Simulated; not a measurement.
# O8I2Pr2Bi4, r2SCAN: a self-consistent calculation at fixed positions

Program: an electronic-structure code (development build), plane waves with its own PAW datasets. The cell is a slab in vacuum. It was generated, and needn't be a real material.

## Input

Lengths are in Å, energies in eV and positions fractional. Keys for the starting density, mixing and convergence are left out.

```yaml
crystal:
  lattice:
    - [5.687113, 0.0, 0.0]
    - [0.145187, -9.624039, 0.0]
    - [0.0, 0.0, 21.56231737]
  atoms:
    - { symbol: O, position: [0.120323, 0.833252, 0.46742704] }
    - { symbol: O, position: [0.594827, 0.840798, 0.59111294] }
    - { symbol: O, position: [0.601249, 0.852481, 0.46317389] }
    - { symbol: O, position: [0.155083, 0.837343, 0.59940323] }
    - { symbol: O, position: [0.112025, 0.156546, 0.46046498] }
    - { symbol: O, position: [0.623023, 0.156237, 0.60579376] }
    - { symbol: O, position: [0.647698, 0.133789, 0.45971754] }
    - { symbol: O, position: [0.14286, 0.137809, 0.60306881] }
    - { symbol: I, position: [0.89312, 0.504943, 0.3997117] }
    - { symbol: I, position: [0.370541, 0.490967, 0.52905983] }
    - { symbol: Pr, position: [0.870406, 0.99533, 0.39420624] }
    - { symbol: Pr, position: [0.36551, 0.0076, 0.53367899] }
    - { symbol: Bi, position: [0.391398, 0.747751, 0.40628308] }
    - { symbol: Bi, position: [0.857455, 0.747741, 0.5369008] }
    - { symbol: Bi, position: [0.383304, 0.264208, 0.39441177] }
    - { symbol: Bi, position: [0.865591, 0.269955, 0.53637309] }
kpoints:
  mp_grid: { grid: [3, 2, 1], shift: [0.5, 0.0, 0.0] }
magnetization:
  spin_polarized: false
scf:
  occupations: { method: methfessel_paxton, width: 0.0118 }
  lower_state_search: standard
hamiltonian:
  pseudopotentials: { kind: paw }
  xc: r2scan
efield:
  axis: 3
  dipole_correction: true
  amplitude: -0.166
basis:
  ecutwfc: 500
```

## Result

- Free energy: -83139.4174 eV per cell, -5196.2136 eV per atom (its zero depends on the PAW datasets)
- Energy extrapolated to zero smearing: -83139.4176 eV per cell
- Valence electrons: 168
- k-points at the start of the run: 4
- Spin: not polarised

Electrons near each atom are the smooth valence density's integral over a sphere (radii in Å: O 0.95, I 1.40, Pr 1.40, Bi 1.40). The spheres may overlap, only waves up to 11 Å⁻¹ are summed, and the values aren't ionic charges.

| Atom | Electrons |
|---|---|
| O 1 | 5.65 |
| O 2 | 5.51 |
| O 3 | 5.74 |
| O 4 | 5.38 |
| O 5 | 5.59 |
| O 6 | 5.36 |
| O 7 | 5.62 |
| O 8 | 5.38 |
| I 9 | 15.07 |
| I 10 | 15.05 |
| Pr 11 | 10.33 |
| Pr 12 | 10.23 |
| Bi 13 | 12.86 |
| Bi 14 | 12.70 |
| Bi 15 | 12.58 |
| Bi 16 | 12.50 |

Long-wave Fourier components of the smooth valence density, as the integral over the cell of the density times exp(-iG·r), in electrons:

| h k l | d, Å | Re | Im |
|---|---|---|---|
| 0 0 1 | 21.562 | -148 | -13.7 |
| 0 0 2 | 10.781 | 96.0 | 18.6 |
| 0 1 0 | 9.624 | 14.9 | 0.63 |
| 0 1 1 | 8.788 | -12.9 | 5.83 |
| 0 1 -1 | 8.788 | -12.5 | -8.53 |
| 0 0 3 | 7.187 | -35.0 | -11.5 |
| 0 1 2 | 7.180 | 7.30 | -7.38 |
| 0 1 -2 | 7.180 | 7.32 | 13.0 |
| 0 1 3 | 5.759 | -0.36 | 3.22 |
| 0 1 -3 | 5.759 | -1.67 | -10.3 |
| 1 0 0 | 5.686 | -3.03 | -0.97 |
| 1 0 1 | 5.498 | 3.91 | 0.15 |
| 1 0 -1 | 5.498 | 1.71 | 1.58 |
| 0 0 4 | 5.391 | -12.4 | -3.32 |

This state isn't known to be the ground state. Spin polarisation was switched off, and a magnetic state may lie much lower.
